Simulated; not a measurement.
# F6RhSn, PBE with spin-orbit coupling: a self-consistent calculation at fixed positions

Program: an electronic-structure code (development build), plane waves with its own PAW datasets. The cell is a known structure type with other elements put in, then strained and with its atoms displaced. It was generated, and needn't be a real material.

## Input

Lengths are in Å, energies in eV and positions fractional. Keys for the starting density, mixing and convergence are left out.

```yaml
crystal:
  lattice:
    - [5.201888, 0.02743, -0.014789]
    - [-2.606181, 1.43001, 4.476963]
    - [2.577189, -4.492786, 0.049505]
  atoms:
    - { symbol: F, position: [0.417317, 0.207939, 0.979916] }
    - { symbol: F, position: [0.00331, 0.206569, 0.812793] }
    - { symbol: F, position: [0.807531, 0.248732, 0.422539] }
    - { symbol: F, position: [0.565593, 0.736805, 0.98192] }
    - { symbol: F, position: [0.983478, 0.777852, 0.196597] }
    - { symbol: F, position: [0.173446, 0.736777, 0.603019] }
    - { symbol: Rh, position: [0.521135, 0.514249, 0.495859], spin: 1, spin_axis: [0.49755, -0.86738, 0.00956] }
    - { symbol: Sn, position: [0.009515, 0.028394, 0.985802] }
kpoints:
  mp_grid: { grid: [4, 4, 4], shift: [0.5, 0.0, 0.5] }
magnetization:
  noncollinear: true
  spin_orbit: true
scf:
  occupations: { method: gaussian, width: 0.1856 }
hamiltonian:
  pseudopotentials: { kind: paw_fr }
  xc: pbe
basis:
  ecutwfc: 420
```

## Result

- Free energy: -17275.7346 eV per cell, -2159.4668 eV per atom (its zero depends on the PAW datasets)
- Energy extrapolated to zero smearing: -17275.7266 eV per cell
- Valence electrons: 73
- k-points at the start of the run: 64
- Spin: spinor wavefunctions
- Total spin moment of the cell: about (2.3, 0.1, -1.7) μB

Electrons near each atom are the smooth valence density's integral over a sphere (radii in Å: F 0.96, Rh 1.40, Sn 1.40). The spheres may overlap, only waves up to 11 Å⁻¹ are summed, and the values aren't ionic charges. The spin moments are the program's own, under a smooth weight round each atom that overlaps its neighbours', so an atom can show some of a neighbour's spin and they needn't add up to the total.

| Atom | Electrons | Spin moment (x, y, z), μB |
|---|---|---|
| F 1 | 6.77 | 0.04, 0.00, -0.03 |
| F 2 | 7.00 | 0.03, 0.00, -0.03 |
| F 3 | 6.70 | 0.08, 0.01, -0.07 |
| F 4 | 6.68 | 0.10, 0.01, -0.08 |
| F 5 | 6.70 | 0.10, 0.01, -0.07 |
| F 6 | 6.73 | 0.08, 0.00, -0.06 |
| Rh 7 | 15.34 | 1.65, 0.09, -1.26 |
| Sn 8 | 14.17 | 0.01, 0.00, -0.01 |

Long-wave Fourier components of the smooth valence density, as its integral over the cell times exp(-iG·r), in electrons:

| h k l | d, Å | Re | Im |
|---|---|---|---|
| 0 1 0 | 4.487 | 0.36 | -0.24 |
| 0 0 1 | 4.306 | 3.42 | 2.76 |
| 1 0 0 | 4.267 | 3.55 | 1.35 |
| 1 -1 1 | 4.245 | 3.86 | 1.80 |
| 1 -1 0 | 3.787 | 18.1 | -0.19 |
| 1 0 1 | 3.746 | 17.6 | -2.87 |
| 0 1 -1 | 3.700 | 18.8 | -3.70 |
| 0 1 1 | 2.730 | 23.2 | -0.65 |
| 1 -2 1 | 2.682 | 16.0 | 2.69 |
| 1 1 0 | 2.678 | 22.0 | -3.99 |
| 1 0 -1 | 2.613 | 1.96 | -2.93 |
| 2 -1 1 | 2.601 | 3.49 | -0.79 |
| 1 -1 2 | 2.589 | 4.07 | 4.22 |
| 1 -2 0 | 2.332 | -4.96 | -0.43 |

This state isn't known to be the ground state.
